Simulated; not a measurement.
# NaMnHfZrF11, LDA: a self-consistent calculation at fixed positions

Program: an electronic-structure code (development build), plane waves with its own PAW datasets. The cell is a crystal's, with a point defect. It was generated, and needn't be a real material.

## Input

Lengths are in Å, energies in eV and positions fractional. Keys for the starting density, mixing and convergence are left out.

```yaml
crystal:
  lattice:
    - [4.742916, 3.531951, 0.010658]
    - [4.697093, -3.470192, -0.038383]
    - [3.569813, -0.027234, -7.317987]
  atoms:
    - { symbol: Na, position: [0.011419, 0.983403, 0.008131] }
    - { symbol: Mn, position: [0.995608, 0.947719, 0.492049] }
    - { symbol: Hf, position: [0.521321, 0.528723, 0.756422] }
    - { symbol: Zr, position: [0.498787, 0.5292, 0.24413] }
    - { symbol: F, position: [0.491778, 0.521777, 0.50554] }
    - { symbol: F, position: [0.313072, 0.704481, 0.97032] }
    - { symbol: F, position: [0.667598, 0.319691, 0.014037] }
    - { symbol: F, position: [0.223872, 0.246244, 0.402379] }
    - { symbol: F, position: [0.73314, 0.746176, 0.649748] }
    - { symbol: F, position: [0.284207, 0.291708, 0.888728] }
    - { symbol: F, position: [0.759882, 0.7478, 0.104632] }
    - { symbol: F, position: [0.246692, 0.781998, 0.696409] }
    - { symbol: F, position: [0.176119, 0.783914, 0.325074] }
    - { symbol: F, position: [0.74739, 0.155389, 0.340126] }
    - { symbol: F, position: [0.836559, 0.224828, 0.702227] }
kpoints:
  mp_grid: { grid: [4, 4, 3], shift: [0.5, 0.0, 0.0] }
magnetization:
  spin_polarized: false
scf:
  occupations: { method: fermi_dirac, width: 0.042 }
  lower_state_search: "off"
hamiltonian:
  pseudopotentials: { kind: paw }
  xc: lda
total_charge: -1
basis:
  ecutwfc: 420
```

## Result

- Free energy: -33599.6083 eV per cell, -2239.9739 eV per atom (its zero depends on the PAW datasets)
- Energy extrapolated to zero smearing: -33599.5923 eV per cell
- Valence electrons: 140
- k-points at the start of the run: 24
- Spin: not polarised

Electrons near each atom are the smooth valence density's integral over a sphere (radii in Å: Na 1.40, Mn 1.40, Hf 1.40, Zr 1.40, F 0.96). The spheres may overlap, only waves up to 11 Å⁻¹ are summed, and the values aren't ionic charges.

| Atom | Electrons |
|---|---|
| Na 1 | 8.48 |
| Mn 2 | 14.67 |
| Hf 3 | 24.69 |
| Zr 4 | 9.95 |
| F 5 | 6.73 |
| F 6 | 6.71 |
| F 7 | 6.67 |
| F 8 | 6.62 |
| F 9 | 6.83 |
| F 10 | 6.71 |
| F 11 | 6.69 |
| F 12 | 6.75 |
| F 13 | 6.76 |
| F 14 | 6.66 |
| F 15 | 6.65 |

Long-wave Fourier components of the smooth valence density, as its integral over the cell times exp(-iG·r), in electrons:

| h k l | d, Å | Re | Im |
|---|---|---|---|
| 0 0 1 | 7.307 | -7.48 | 16.2 |
| 1 0 0 | 5.445 | -16.6 | 1.85 |
| 0 1 0 | 5.350 | -15.9 | 12.7 |
| 1 0 1 | 5.080 | -10.0 | -15.0 |
| 0 1 1 | 5.072 | -11.9 | -19.5 |
| 1 1 1 | 4.665 | 4.97 | 10.7 |
| 1 1 0 | 4.236 | 63.5 | -1.01 |
| 1 0 -1 | 3.887 | -7.29 | 15.6 |
| 0 1 -1 | 3.822 | -4.25 | 14.7 |
| 1 1 2 | 3.685 | -15.5 | 16.5 |
| 0 0 2 | 3.654 | -3.15 | 5.48 |
| 0 1 2 | 3.530 | 48.2 | -2.53 |
| 1 0 2 | 3.509 | 52.1 | -5.60 |
| 1 -1 0 | 3.501 | 44.4 | 0.84 |

This state isn't known to be the ground state.
